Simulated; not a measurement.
# Y4Na4O8, PBE: a self-consistent calculation at fixed positions

Program: an electronic-structure code (development build), plane waves with its own PAW datasets. The cell is a slab in vacuum. It was generated, and needn't be a real material.

## Input

Lengths are in Å, energies in eV and positions fractional. Keys for the starting density, mixing and convergence are left out.

```yaml
crystal:
  lattice:
    - [7.541683, 0.0, 0.0]
    - [1.571722, 5.789862, 0.0]
    - [0.0, 0.0, 15.38347]
  atoms:
    - { symbol: "Y", position: [0.554335, 0.79194, 0.069978] }
    - { symbol: "Y", position: [0.343339, 0.356551, 0.041314] }
    - { symbol: Na, position: [0.988208, 0.665016, 0.155348] }
    - { symbol: Na, position: [0.614744, 0.970943, 0.291213] }
    - { symbol: "Y", position: [0.832887, 0.377368, 0.325218] }
    - { symbol: "Y", position: [0.786683, 0.198776, 0.138765] }
    - { symbol: O, position: [0.480276, 0.119616, 0.149024] }
    - { symbol: O, position: [0.619007, 0.440862, 0.004318] }
    - { symbol: O, position: [0.139203, 0.444073, 0.324301] }
    - { symbol: O, position: [0.316473, 0.691666, 0.106027] }
    - { symbol: Na, position: [0.434683, 0.504476, 0.245828] }
    - { symbol: Na, position: [0.20574, 0.064631, 0.211453] }
    - { symbol: O, position: [0.048647, 0.263576, 0.068147] }
    - { symbol: O, position: [0.895525, 0.094299, 0.251949] }
    - { symbol: O, position: [0.824375, 0.911451, 0.049642] }
    - { symbol: O, position: [0.708709, 0.545358, 0.202582] }
kpoints:
  mp_grid: { grid: [3, 3, 1], shift: [0.5, 0.0, 0.0] }
magnetization:
  spin_polarized: false
scf:
  occupations: { method: fermi_dirac }
  lower_state_search: "off"
hamiltonian:
  pseudopotentials: { kind: paw }
  xc: pbe
basis:
  ecutwfc: 420
```

## Result

- Free energy: -25890.3580 eV per cell, -1618.1474 eV per atom (its zero depends on the PAW datasets)
- Energy extrapolated to zero smearing: -25890.2478 eV per cell
- Valence electrons: 128
- k-points at the start of the run: 5
- Spin: not polarised

Electrons near each atom are the smooth valence density's integral over a sphere (radii in Å: Y 1.40, Na 1.40, O 0.95). The spheres may overlap, only waves up to 11 Å⁻¹ are summed, and the values aren't ionic charges.

| Atom | Electrons |
|---|---|
| Y 1 | 9.03 |
| Y 2 | 8.92 |
| Na 3 | 8.32 |
| Na 4 | 8.25 |
| Y 5 | 9.15 |
| Y 6 | 9.33 |
| O 7 | 5.67 |
| O 8 | 5.54 |
| O 9 | 5.41 |
| O 10 | 5.65 |
| Na 11 | 8.37 |
| Na 12 | 8.30 |
| O 13 | 5.47 |
| O 14 | 5.79 |
| O 15 | 5.56 |
| O 16 | 5.65 |

Long-wave Fourier components of the smooth valence density, as its integral over the cell times exp(-iG·r), in electrons:

| h k l | d, Å | Re | Im |
|---|---|---|---|
| 0 0 1 | 15.383 | 51.4 | -87.9 |
| 0 0 2 | 7.692 | -19.2 | -39.8 |
| 1 0 0 | 7.278 | -7.26 | 13.4 |
| 1 0 1 | 6.579 | -1.12 | 1.83 |
| 1 0 -1 | 6.579 | -20.1 | 1.26 |
| 0 1 0 | 5.790 | -8.56 | -14.1 |
| 0 1 1 | 5.419 | -10.9 | 2.66 |
| 0 1 -1 | 5.419 | 9.19 | -2.43 |
| 1 0 2 | 5.287 | -8.93 | 1.11 |
| 1 0 -2 | 5.287 | -4.52 | -9.15 |
| 1 1 0 | 5.250 | 2.54 | -1.39 |
| 0 0 3 | 5.128 | 4.91 | -6.08 |
| 1 1 1 | 4.969 | 1.05 | 2.00 |
| 1 1 -1 | 4.969 | 6.78 | 4.44 |

This state isn't known to be the ground state.
